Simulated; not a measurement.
# Eu2Cr2O8, PBE +U: a self-consistent calculation at fixed positions

Program: an electronic-structure code (development build), plane waves with its own PAW datasets. The cell matches entry 1008135 of the Crystallography Open Database, at 1.041 times its volume per atom.

## Input

Lengths are in Å, energies in eV and positions fractional. Keys for the starting density, mixing and convergence are left out.

```yaml
crystal:
  lattice:
    - [-3.660437, 3.660437, 3.207886]
    - [3.660437, -3.660437, 3.207886]
    - [3.660437, 3.660437, -3.207886]
  atoms:
    - { symbol: Eu, position: [0.0, 0.0, 0.0] }
    - { symbol: Eu, position: [0.75, 0.25, 0.5] }
    - { symbol: Cr, position: [0.5, 0.5, 0.0] }
    - { symbol: Cr, position: [0.25, 0.75, 0.5] }
    - { symbol: O, position: [0.514, 0.332, 0.182] }
    - { symbol: O, position: [0.082, 0.4, 0.318] }
    - { symbol: O, position: [0.15, 0.332, 0.818] }
    - { symbol: O, position: [0.082, 0.764, 0.682] }
    - { symbol: O, position: [0.236, 0.918, 0.318] }
    - { symbol: O, position: [0.668, 0.486, 0.818] }
    - { symbol: O, position: [0.6, 0.918, 0.682] }
    - { symbol: O, position: [0.668, 0.85, 0.182] }
kpoints:
  mp_grid: { grid: [4, 4, 4], shift: [0.5, 0.5, 0.5] }
magnetization:
  spin_polarized: false
scf:
  occupations: { method: fermi_dirac }
hamiltonian:
  pseudopotentials: { kind: paw }
  xc: pbe
  hubbard:
    projectors: all-electron-ortho-atomic
    sites:
      - { species: Cr, l: d, u_eff: 4.17 }
      - { species: Eu, l: f, u_eff: 2.21 }
basis:
  ecutwfc: 420
```

## Result

- Free energy: -28813.2945 eV per cell, -2401.1079 eV per atom (its zero depends on the PAW datasets)
- Energy extrapolated to zero smearing: -28813.1140 eV per cell
- Valence electrons: 110
- k-points at the start of the run: 32 (the crystal's symmetry wasn't imposed)
- Spin: not polarised

Electrons near each atom are the smooth valence density's integral over a sphere (radii in Å: Eu 1.40, Cr 1.40, O 0.95). The spheres may overlap, only waves up to 11 Å⁻¹ are summed, and the values aren't ionic charges.

| Atom | Electrons |
|---|---|
| Eu 1 | 14.66 |
| Eu 2 | 14.66 |
| Cr 3 | 15.87 |
| Cr 4 | 15.87 |
| O 5 | 5.69 |
| O 6 | 5.69 |
| O 7 | 5.69 |
| O 8 | 5.69 |
| O 9 | 5.69 |
| O 10 | 5.69 |
| O 11 | 5.69 |
| O 12 | 5.69 |

Eigenvalues of the Hubbard occupation matrices (for one spin):

- Eu 1 4f: 0.03 0.03 0.05 0.07 0.99 0.99 0.99
- Eu 2 4f: 0.03 0.03 0.05 0.07 0.99 0.99 0.99
- Cr 3 3d: 0.36 0.39 0.39 0.43 0.61
- Cr 4 3d: 0.36 0.39 0.39 0.43 0.60

Long-wave Fourier components of the smooth valence density, as its integral over the cell times exp(-iG·r), in electrons:

| h k l | d, Å | Re | Im |
|---|---|---|---|
| 1 0 -1 | 4.825 | -0.52 | 0.52 |
| 0 1 0 | 4.825 | -0.53 | 0.53 |
| 0 1 -1 | 4.825 | -0.53 | -0.53 |
| 1 0 0 | 4.825 | -0.52 | -0.52 |
| 1 -1 -1 | 3.660 | 49.5 | 0.00 |
| 1 -1 1 | 3.660 | 49.5 | 0.00 |
| 0 1 1 | 2.916 | -6.81 | -6.81 |
| 0 1 -2 | 2.916 | -6.81 | 6.81 |
| 1 0 1 | 2.916 | -6.81 | 6.81 |
| 1 0 -2 | 2.916 | -6.81 | -6.81 |
| 1 -2 0 | 2.916 | -6.81 | 6.81 |
| 1 -2 1 | 2.916 | -6.81 | -6.81 |
| 2 -1 0 | 2.916 | -6.81 | 6.81 |
| 2 -1 -1 | 2.916 | -6.81 | -6.81 |

This state isn't known to be the ground state.
